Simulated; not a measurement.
# Cu6S4K2, PBE: a self-consistent calculation at fixed positions

Program: an electronic-structure code (development build), plane waves with its own PAW datasets. The cell matches entry 7221193 of the Crystallography Open Database, at 1.040 times its volume per atom.

## Input

Lengths are in Å, energies in eV and positions fractional. Keys for the starting density, mixing and convergence are left out.

```yaml
crystal:
  lattice:
    - [0.0, 3.997223, 0.0]
    - [7.482385, -1.998612, 0.0]
    - [3.304912, 0.0, -7.600792]
  atoms:
    - { symbol: Cu, position: [0.0606, 0.1212, 0.5979] }
    - { symbol: Cu, position: [0.9394, 0.8788, 0.4021] }
    - { symbol: S, position: [0.1953, 0.3906, 0.3153] }
    - { symbol: S, position: [0.8047, 0.6094, 0.6847] }
    - { symbol: Cu, position: [0.6884, 0.3768, 0.5735] }
    - { symbol: Cu, position: [0.3116, 0.6232, 0.4265] }
    - { symbol: K, position: [0.1346, 0.2692, 0.9567] }
    - { symbol: K, position: [0.8654, 0.7308, 0.0433] }
    - { symbol: Cu, position: [0.5964, 0.1928, 0.3564] }
    - { symbol: Cu, position: [0.4036, 0.8072, 0.6436] }
    - { symbol: S, position: [0.5204, 0.0408, 0.7605] }
    - { symbol: S, position: [0.4796, 0.9592, 0.2395] }
kpoints:
  mp_grid: { grid: [5, 3, 3], shift: [0.5, 0.0, 0.0] }
magnetization:
  spin_polarized: false
scf:
  occupations: { method: fermi_dirac }
  lower_state_search: "off"
hamiltonian:
  pseudopotentials: { kind: paw }
  xc: pbe
basis:
  ecutwfc: 420
```

## Result

- Free energy: -46440.3793 eV per cell, -3870.0316 eV per atom (its zero depends on the PAW datasets)
- Energy extrapolated to zero smearing: -46440.3774 eV per cell
- Valence electrons: 156
- k-points at the start of the run: 23
- Spin: not polarised

Electrons near each atom are the smooth valence density's integral over a sphere (radii in Å: Cu 1.40, S 1.32, K 1.40). The spheres may overlap, only waves up to 11 Å⁻¹ are summed, and the values aren't ionic charges.

| Atom | Electrons |
|---|---|
| Cu 1 | 18.59 |
| Cu 2 | 18.59 |
| S 3 | 5.38 |
| S 4 | 5.38 |
| Cu 5 | 18.57 |
| Cu 6 | 18.57 |
| K 7 | 7.84 |
| K 8 | 7.84 |
| Cu 9 | 18.54 |
| Cu 10 | 18.54 |
| S 11 | 5.42 |
| S 12 | 5.42 |

Long-wave Fourier components of the smooth valence density, as its integral over the cell times exp(-iG·r), in electrons:

| h k l | d, Å | Re | Im |
|---|---|---|---|
| 0 0 1 | 7.601 | -72.6 | 0.00 |
| 0 1 0 | 6.862 | 13.1 | 0.00 |
| 0 1 1 | 6.557 | -4.11 | 0.00 |
| 0 1 -1 | 4.310 | -3.94 | 0.00 |
| 0 1 2 | 4.086 | -12.8 | 0.00 |
| 1 -1 0 | 3.838 | -5.45 | 0.00 |
| 1 0 0 | 3.838 | -5.45 | 0.00 |
| 0 0 2 | 3.800 | 20.4 | 0.00 |
| 0 2 1 | 3.735 | -1.54 | 0.00 |
| 1 0 1 | 3.591 | 12.2 | 0.00 |
| 1 -1 -1 | 3.591 | 12.2 | 0.00 |
| 0 2 0 | 3.431 | -24.9 | 0.00 |
| 1 -1 1 | 3.282 | 4.68 | 0.00 |
| 1 0 -1 | 3.282 | 4.68 | 0.00 |

This state isn't known to be the ground state.
